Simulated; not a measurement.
# Al4C4Mg2, a composed functional: a self-consistent calculation at fixed positions

Program: an electronic-structure code (development build), plane waves with its own PAW datasets. The cell is a slab in vacuum. It was generated, and needn't be a real material.

## Input

Lengths are in Å, energies in eV and positions fractional. Keys for the starting density, mixing and convergence are left out.

```yaml
crystal:
  lattice:
    - [5.78466, 0.0, 0.0]
    - [-0.000788, -3.359714, 0.0]
    - [0.0, 0.0, 15.493195]
  atoms:
    - { symbol: Al, position: [0.377737, 0.576476, 0.034623] }
    - { symbol: Al, position: [0.376112, 0.15477, 0.202304] }
    - { symbol: Al, position: [0.620646, 0.057849, 0.097598] }
    - { symbol: Al, position: [0.639973, 0.531799, 0.280177] }
    - { symbol: C, position: [0.721929, 0.616624, 0.023742] }
    - { symbol: C, position: [0.728847, 0.077889, 0.228153] }
    - { symbol: C, position: [0.299679, 0.079825, 0.093499] }
    - { symbol: C, position: [0.277854, 0.584179, 0.281439] }
    - { symbol: Mg, position: [0.053685, 0.589287, 0.179428] }
    - { symbol: Mg, position: [0.988921, 0.09628, 0.344258] }
kpoints:
  mp_grid: { grid: [3, 5, 1], shift: [0.0, 0.0, 0.0] }
magnetization:
  spin_polarized: false
scf:
  occupations: { method: fermi_dirac }
  lower_state_search: "off"
hamiltonian:
  pseudopotentials: { kind: paw }
  xc: { exchange: r2scan, correlation: pbe }
basis:
  ecutwfc: 500
```

## Result

- Free energy: -7012.8448 eV per cell, -701.2845 eV per atom (its zero depends on the PAW datasets)
- Energy extrapolated to zero smearing: -7012.7875 eV per cell
- Valence electrons: 48
- k-points at the start of the run: 8
- Spin: not polarised

Electrons near each atom are the smooth valence density's integral over a sphere (radii in Å: Al 1.40, C 1.06, Mg 1.40). The spheres may overlap, only waves up to 11 Å⁻¹ are summed, and the values aren't ionic charges.

| Atom | Electrons |
|---|---|
| Al 1 | 2.83 |
| Al 2 | 3.56 |
| Al 3 | 3.28 |
| Al 4 | 2.95 |
| C 5 | 3.56 |
| C 6 | 4.02 |
| C 7 | 4.22 |
| C 8 | 3.78 |
| Mg 9 | 9.25 |
| Mg 10 | 8.83 |

Long-wave Fourier components of the smooth valence density, as its integral over the cell times exp(-iG·r), in electrons:

| h k l | d, Å | Re | Im |
|---|---|---|---|
| 0 0 1 | 15.493 | 11.1 | -35.2 |
| 0 0 2 | 7.747 | -12.7 | -6.39 |
| 1 0 0 | 5.785 | 8.83 | -1.88 |
| 1 0 1 | 5.419 | -8.08 | -9.74 |
| 1 0 -1 | 5.419 | -2.11 | 8.96 |
| 0 0 3 | 5.164 | 3.60 | 1.37 |
| 1 0 2 | 4.635 | -10.8 | 7.08 |
| 1 0 -2 | 4.635 | -4.57 | -1.51 |
| 0 0 4 | 3.873 | -0.98 | -3.74 |
| 1 0 3 | 3.853 | -1.25 | 4.63 |
| 1 0 -3 | 3.853 | 1.24 | 2.83 |
| 0 1 0 | 3.360 | 0.10 | -0.18 |
| 0 1 1 | 3.283 | -5.60 | 3.55 |
| 0 1 -1 | 3.283 | -3.88 | 4.41 |

This state isn't known to be the ground state.
